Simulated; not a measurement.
# Tm2Ti4, r2SCAN: a self-consistent calculation at fixed positions

Program: an electronic-structure code (development build), plane waves with its own PAW datasets. The cell is a known structure type with other elements put in, then strained and with its atoms displaced. It was generated, and needn't be a real material.

## Input

Lengths are in Å, energies in eV and positions fractional. Keys for the starting density, mixing and convergence are left out.

```yaml
crystal:
  lattice:
    - [-0.000913, 3.837505, 3.815023]
    - [3.837259, -0.020891, 3.835001]
    - [3.832659, 3.852882, -0.016291]
  atoms:
    - { symbol: Tm, position: [0.98922, 0.995037, 0.007479] }
    - { symbol: Tm, position: [0.252343, 0.244945, 0.246978] }
    - { symbol: Ti, position: [0.623863, 0.63233, 0.624894] }
    - { symbol: Ti, position: [0.122976, 0.627951, 0.617967] }
    - { symbol: Ti, position: [0.627718, 0.617743, 0.11943] }
    - { symbol: Ti, position: [0.629661, 0.132919, 0.632157] }
kpoints:
  mp_grid: { grid: [4, 4, 4], shift: [0.0, 0.0, 0.0] }
magnetization:
  spin_polarized: false
scf:
  occupations: { method: gaussian, width: 0.0481 }
  lower_state_search: standard
hamiltonian:
  pseudopotentials: { kind: paw }
  xc: r2scan
basis:
  ecutwfc: 500
```

## Result

- Free energy: -35857.8500 eV per cell, -5976.3083 eV per atom (its zero depends on the PAW datasets)
- Energy extrapolated to zero smearing: -35857.8314 eV per cell
- Valence electrons: 94
- k-points at the start of the run: 36
- Spin: not polarised

Electrons near each atom are the smooth valence density's integral over a sphere (radii in Å: Tm 1.40, Ti 1.40). The spheres may overlap, only waves up to 11 Å⁻¹ are summed, and the values aren't ionic charges.

| Atom | Electrons |
|---|---|
| Tm 1 | 21.08 |
| Tm 2 | 21.07 |
| Ti 3 | 11.09 |
| Ti 4 | 11.09 |
| Ti 5 | 11.08 |
| Ti 6 | 11.09 |

Long-wave Fourier components of the smooth valence density, as its integral over the cell times exp(-iG·r), in electrons:

| h k l | d, Å | Re | Im |
|---|---|---|---|
| 0 1 0 | 4.453 | 6.04 | -5.27 |
| 0 0 1 | 4.446 | 6.24 | -6.31 |
| 1 0 0 | 4.422 | 5.68 | -4.01 |
| 1 1 1 | 4.421 | 5.11 | 6.57 |
| 1 0 1 | 3.856 | -1.25 | 0.30 |
| 0 1 1 | 3.835 | -0.03 | -1.25 |
| 1 1 0 | 3.833 | 0.57 | 1.45 |
| 0 1 -1 | 2.731 | 29.8 | 0.58 |
| 1 -1 0 | 2.721 | 29.8 | -0.55 |
| 1 1 2 | 2.717 | 29.7 | -0.08 |
| 1 2 1 | 2.712 | 29.7 | 4.75 |
| 1 0 -1 | 2.710 | 29.6 | 1.88 |
| 2 1 1 | 2.705 | 29.5 | 1.24 |
| 1 -1 1 | 2.330 | 20.9 | -21.6 |

This state isn't known to be the ground state.
